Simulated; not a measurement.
# Sr2S2Cu2F2, r2SCAN: a self-consistent calculation at fixed positions

Program: an electronic-structure code (development build), plane waves with its own PAW datasets. The cell matches entry 1528746 of the Crystallography Open Database, at 0.978 times its volume per atom.

## Input

Lengths are in Å, energies in eV and positions fractional. Keys for the starting density, mixing and convergence are left out.

```yaml
crystal:
  lattice:
    - [3.92724351, 0.0, 0.0]
    - [0.0, 3.92724351, 0.0]
    - [0.0, 0.0, 8.59605702]
  atoms:
    - { symbol: Sr, position: [0.25, 0.25, 0.1677] }
    - { symbol: Sr, position: [0.75, 0.75, 0.8323] }
    - { symbol: S, position: [0.25, 0.25, 0.6648] }
    - { symbol: S, position: [0.75, 0.75, 0.3352] }
    - { symbol: Cu, position: [0.25, 0.75, 0.0] }
    - { symbol: Cu, position: [0.75, 0.25, 0.0] }
    - { symbol: F, position: [0.25, 0.75, 0.5] }
    - { symbol: F, position: [0.75, 0.25, 0.5] }
kpoints:
  mp_grid: { grid: [5, 5, 2], shift: [0.0, 0.0, 0.5] }
magnetization:
  spin_polarized: true
scf:
  occupations: { method: gaussian, width: 0.0154 }
hamiltonian:
  pseudopotentials: { kind: paw }
  xc: r2scan
basis:
  ecutwfc: 500
```

## Result

- Free energy: -23794.5933 eV per cell, -2974.3242 eV per atom (its zero depends on the PAW datasets)
- Energy extrapolated to zero smearing: -23794.5930 eV per cell
- Valence electrons: 84
- k-points at the start of the run: 6
- Spin: collinear
- Total spin moment of the cell: about 3.9 μB

Electrons near each atom are the smooth valence density's integral over a sphere (radii in Å: Sr 1.40, S 1.32, Cu 1.40, F 0.96). The spheres may overlap, only waves up to 11 Å⁻¹ are summed, and the values aren't ionic charges. The spin moments are the program's own, from other spheres that don't overlap.

| Atom | Electrons | Spin moment, μB |
|---|---|---|
| Sr 1 | 8.43 | 0.04 |
| Sr 2 | 8.43 | 0.04 |
| S 3 | 4.94 | 0.88 |
| S 4 | 4.94 | 0.88 |
| Cu 5 | 18.88 | 0.13 |
| Cu 6 | 18.88 | 0.13 |
| F 7 | 6.57 | 0.45 |
| F 8 | 6.57 | 0.45 |

Long-wave Fourier components of the smooth valence density, as its integral over the cell times exp(-iG·r), in electrons:

| h k l | d, Å | Re | Im |
|---|---|---|---|
| 0 0 1 | 8.596 | 26.2 | 0.00 |
| 0 0 2 | 4.298 | 35.1 | 0.00 |
| 0 1 1 | 3.572 | -3.94 | 0.00 |
| 0 1 -1 | 3.572 | 3.94 | 0.00 |
| 1 0 1 | 3.572 | -3.94 | 0.00 |
| 1 0 -1 | 3.572 | 3.94 | 0.00 |
| 0 1 2 | 2.899 | -11.7 | 0.00 |
| 0 1 -2 | 2.899 | 11.7 | 0.00 |
| 1 0 2 | 2.899 | -11.7 | 0.00 |
| 1 0 -2 | 2.899 | 11.7 | 0.00 |
| 0 0 3 | 2.865 | 13.9 | 0.00 |
| 1 1 0 | 2.777 | 25.8 | 0.00 |
| 1 -1 0 | 2.777 | -25.8 | 0.00 |
| 1 1 1 | 2.643 | 15.3 | 0.00 |

This state isn't known to be the ground state.
